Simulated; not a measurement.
# F6KHg2Mo, r2SCAN: a self-consistent calculation at fixed positions

Program: an electronic-structure code (development build), plane waves with its own PAW datasets. The cell is a known structure type with other elements put in, at an estimated volume. It was generated, and needn't be a real material.

## Input

Lengths are in Å, energies in eV and positions fractional. Keys for the starting density, mixing and convergence are left out.

```yaml
crystal:
  lattice:
    - [0.0, 4.456408, 4.456408]
    - [4.456408, 0.0, 4.456408]
    - [4.456408, 4.456408, 0.0]
  atoms:
    - { symbol: F, position: [0.773, 0.227, 0.227] }
    - { symbol: F, position: [0.227, 0.773, 0.227] }
    - { symbol: F, position: [0.227, 0.773, 0.773] }
    - { symbol: F, position: [0.773, 0.227, 0.773] }
    - { symbol: F, position: [0.227, 0.227, 0.773] }
    - { symbol: F, position: [0.773, 0.773, 0.227] }
    - { symbol: K, position: [0.5, 0.5, 0.5] }
    - { symbol: Hg, position: [0.25, 0.25, 0.25] }
    - { symbol: Hg, position: [0.75, 0.75, 0.75] }
    - { symbol: Mo, position: [0.0, 0.0, 0.0] }
kpoints:
  mp_grid: { grid: [4, 4, 4], shift: [0.0, 0.0, 0.0] }
magnetization:
  spin_polarized: false
scf:
  occupations: { method: fermi_dirac, width: 0.0196 }
  lower_state_search: "off"
hamiltonian:
  pseudopotentials: { kind: paw }
  xc: r2scan
basis:
  ecutwfc: 500
```

## Result

- Free energy: -39027.1064 eV per cell, -3902.7106 eV per atom (its zero depends on the PAW datasets)
- Energy extrapolated to zero smearing: -39027.0896 eV per cell
- Valence electrons: 105
- k-points at the start of the run: 8
- Spin: not polarised

Electrons near each atom are the smooth valence density's integral over a sphere (radii in Å: F 0.96, K 1.40, Hg 1.40, Mo 1.40). The spheres may overlap, only waves up to 11 Å⁻¹ are summed, and the values aren't ionic charges.

| Atom | Electrons |
|---|---|
| F 1 | 6.68 |
| F 2 | 6.68 |
| F 3 | 6.68 |
| F 4 | 6.68 |
| F 5 | 6.68 |
| F 6 | 6.68 |
| K 7 | 7.95 |
| Hg 8 | 18.49 |
| Hg 9 | 18.49 |
| Mo 10 | 12.55 |

Long-wave Fourier components of the smooth valence density, as its integral over the cell times exp(-iG·r), in electrons:

| h k l | d, Å | Re | Im |
|---|---|---|---|
| 0 0 1 | 5.146 | 9.20 | 0.00 |
| 0 1 0 | 5.146 | 9.20 | 0.00 |
| 1 0 0 | 5.146 | 9.20 | 0.00 |
| 1 1 1 | 5.146 | 9.20 | 0.00 |
| 0 1 1 | 4.456 | -2.24 | 0.00 |
| 1 0 1 | 4.456 | -2.24 | 0.00 |
| 1 1 0 | 4.456 | -2.24 | 0.00 |
| 1 2 1 | 3.151 | 28.9 | 0.00 |
| 2 1 1 | 3.151 | 28.9 | 0.00 |
| 0 1 -1 | 3.151 | 28.9 | 0.00 |
| 1 0 -1 | 3.151 | 28.9 | 0.00 |
| 1 1 2 | 3.151 | 28.9 | 0.00 |
| 1 -1 0 | 3.151 | 28.9 | 0.00 |
| 0 1 2 | 2.687 | 0.72 | 0.00 |

This state isn't known to be the ground state.
